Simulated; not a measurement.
# La2Si4Al2, PBE: a self-consistent calculation at fixed positions

Program: an electronic-structure code (development build), plane waves with its own PAW datasets. The cell matches entry 7222181 of the Crystallography Open Database, at 1.005 times its volume per atom.

## Input

Lengths are in Å, energies in eV and positions fractional. Keys for the starting density, mixing and convergence are left out.

```yaml
crystal:
  lattice:
    - [2.101704, 3.640255, 0.0]
    - [-2.101704, 3.640255, 0.0]
    - [0.0, 0.0, 11.457191]
  atoms:
    - { symbol: La, position: [0.0, 0.0, 0.1867] }
    - { symbol: La, position: [0.0, 0.0, 0.8133] }
    - { symbol: Si, position: [0.3333, 0.3334, 0.9935] }
    - { symbol: Si, position: [0.6667, 0.6666, 0.0065] }
    - { symbol: Si, position: [0.3333, 0.3334, 0.3593] }
    - { symbol: Si, position: [0.6667, 0.6666, 0.6407] }
    - { symbol: Al, position: [0.3333, 0.3334, 0.583] }
    - { symbol: Al, position: [0.6667, 0.6666, 0.417] }
kpoints:
  mp_grid: { grid: [5, 5, 2], shift: [0.0, 0.0, 0.0] }
magnetization:
  spin_polarized: false
scf:
  occupations: { method: fermi_dirac }
  lower_state_search: "off"
hamiltonian:
  pseudopotentials: { kind: paw }
  xc: pbe
basis:
  ecutwfc: 420
```

## Result

- Free energy: -16122.5803 eV per cell, -2015.3225 eV per atom (its zero depends on the PAW datasets)
- Energy extrapolated to zero smearing: -16122.5148 eV per cell
- Valence electrons: 44
- k-points at the start of the run: 18
- Spin: not polarised

Electrons near each atom are the smooth valence density's integral over a sphere (radii in Å: La 1.40, Si 1.40, Al 1.40). The spheres may overlap, only waves up to 11 Å⁻¹ are summed, and the values aren't ionic charges.

| Atom | Electrons |
|---|---|
| La 1 | 8.24 |
| La 2 | 8.24 |
| Si 3 | 3.45 |
| Si 4 | 3.45 |
| Si 5 | 3.48 |
| Si 6 | 3.48 |
| Al 7 | 2.15 |
| Al 8 | 2.15 |

Long-wave Fourier components of the smooth valence density, as its integral over the cell times exp(-iG·r), in electrons:

| h k l | d, Å | Re | Im |
|---|---|---|---|
| 0 0 1 | 11.457 | 5.87 | 0.00 |
| 0 0 2 | 5.729 | -4.75 | 0.00 |
| 0 0 3 | 3.819 | -3.61 | 0.00 |
| 0 1 0 | 3.640 | 6.22 | 0.00 |
| 1 1 0 | 3.640 | 6.23 | 0.00 |
| 1 0 0 | 3.640 | 6.23 | 0.00 |
| 0 1 1 | 3.469 | 2.73 | 0.00 |
| 0 1 -1 | 3.469 | 5.36 | 0.00 |
| 1 1 1 | 3.469 | 5.36 | 0.00 |
| 1 1 -1 | 3.469 | 2.73 | 0.00 |
| 1 0 1 | 3.469 | 2.73 | 0.00 |
| 1 0 -1 | 3.469 | 5.36 | 0.00 |
| 0 1 2 | 3.072 | -5.54 | 0.00 |
| 0 1 -2 | 3.072 | -8.35 | 0.00 |

This state isn't known to be the ground state.
